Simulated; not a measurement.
# Ca6Tl6, r2SCAN: a self-consistent calculation at fixed positions

Program: an electronic-structure code (development build), plane waves with its own PAW datasets. The cell is a known structure type with other elements put in, then strained and with its atoms displaced. It was generated, and needn't be a real material.

## Input

Lengths are in Å, energies in eV and positions fractional. Keys for the starting density, mixing and convergence are left out.

```yaml
crystal:
  lattice:
    - [4.046864, 0.000514, -0.001375]
    - [2.022715, -5.671229, 0.000212]
    - [0.005106, 0.002394, -15.070062]
  atoms:
    - { symbol: Ca, position: [0.068749, 0.854854, 0.884642] }
    - { symbol: Ca, position: [0.939649, 0.121853, 0.389825] }
    - { symbol: Ca, position: [0.932046, 0.142223, 0.114213] }
    - { symbol: Ca, position: [0.061993, 0.860125, 0.610521] }
    - { symbol: Ca, position: [0.375641, 0.215278, 0.750535] }
    - { symbol: Ca, position: [0.611847, 0.796575, 0.247341] }
    - { symbol: Tl, position: [0.678244, 0.658668, 0.74917] }
    - { symbol: Tl, position: [0.333993, 0.344792, 0.250442] }
    - { symbol: Tl, position: [0.630367, 0.71723, 0.450126] }
    - { symbol: Tl, position: [0.334058, 0.280828, 0.952682] }
    - { symbol: Tl, position: [0.376075, 0.275724, 0.54897] }
    - { symbol: Tl, position: [0.641532, 0.715953, 0.055366] }
kpoints:
  mp_grid: { grid: [5, 3, 2], shift: [0.0, 0.5, 0.5] }
magnetization:
  spin_polarized: false
scf:
  occupations: { method: cold, width: 0.1033 }
  lower_state_search: "off"
hamiltonian:
  pseudopotentials: { kind: paw }
  xc: r2scan
basis:
  ecutwfc: 500
```

## Result

- Free energy: -79683.3557 eV per cell, -6640.2796 eV per atom (its zero depends on the PAW datasets)
- Energy extrapolated to zero smearing: -79683.3497 eV per cell
- Valence electrons: 138
- k-points at the start of the run: 15
- Spin: not polarised

Electrons near each atom are the smooth valence density's integral over a sphere (radii in Å: Ca 1.40, Tl 1.40). The spheres may overlap, only waves up to 11 Å⁻¹ are summed, and the values aren't ionic charges.

| Atom | Electrons |
|---|---|
| Ca 1 | 8.43 |
| Ca 2 | 8.45 |
| Ca 3 | 8.45 |
| Ca 4 | 8.45 |
| Ca 5 | 8.47 |
| Ca 6 | 8.50 |
| Tl 7 | 11.44 |
| Tl 8 | 11.41 |
| Tl 9 | 11.36 |
| Tl 10 | 11.35 |
| Tl 11 | 11.36 |
| Tl 12 | 11.36 |

Long-wave Fourier components of the smooth valence density, as the integral over the cell of the density times exp(-iG·r), in electrons:

| h k l | d, Å | Re | Im |
|---|---|---|---|
| 0 0 1 | 15.070 | -0.36 | -0.60 |
| 0 0 2 | 7.535 | 1.97 | -1.12 |
| 0 1 0 | 5.671 | 4.88 | 0.57 |
| 0 1 -1 | 5.309 | 3.80 | 0.07 |
| 0 1 1 | 5.308 | -6.19 | -0.99 |
| 0 0 3 | 5.023 | -1.96 | -1.11 |
| 0 1 -2 | 4.532 | 4.12 | -1.20 |
| 0 1 2 | 4.531 | 3.82 | -0.25 |
| 1 0 0 | 3.812 | -15.5 | -0.67 |
| 1 1 0 | 3.811 | -17.6 | 0.02 |
| 0 0 4 | 3.768 | 15.4 | -0.11 |
| 0 1 -3 | 3.761 | -12.5 | -1.27 |
| 0 1 3 | 3.760 | 11.5 | -0.67 |
| 1 0 1 | 3.696 | 10.3 | 0.50 |

This state isn't known to be the ground state.
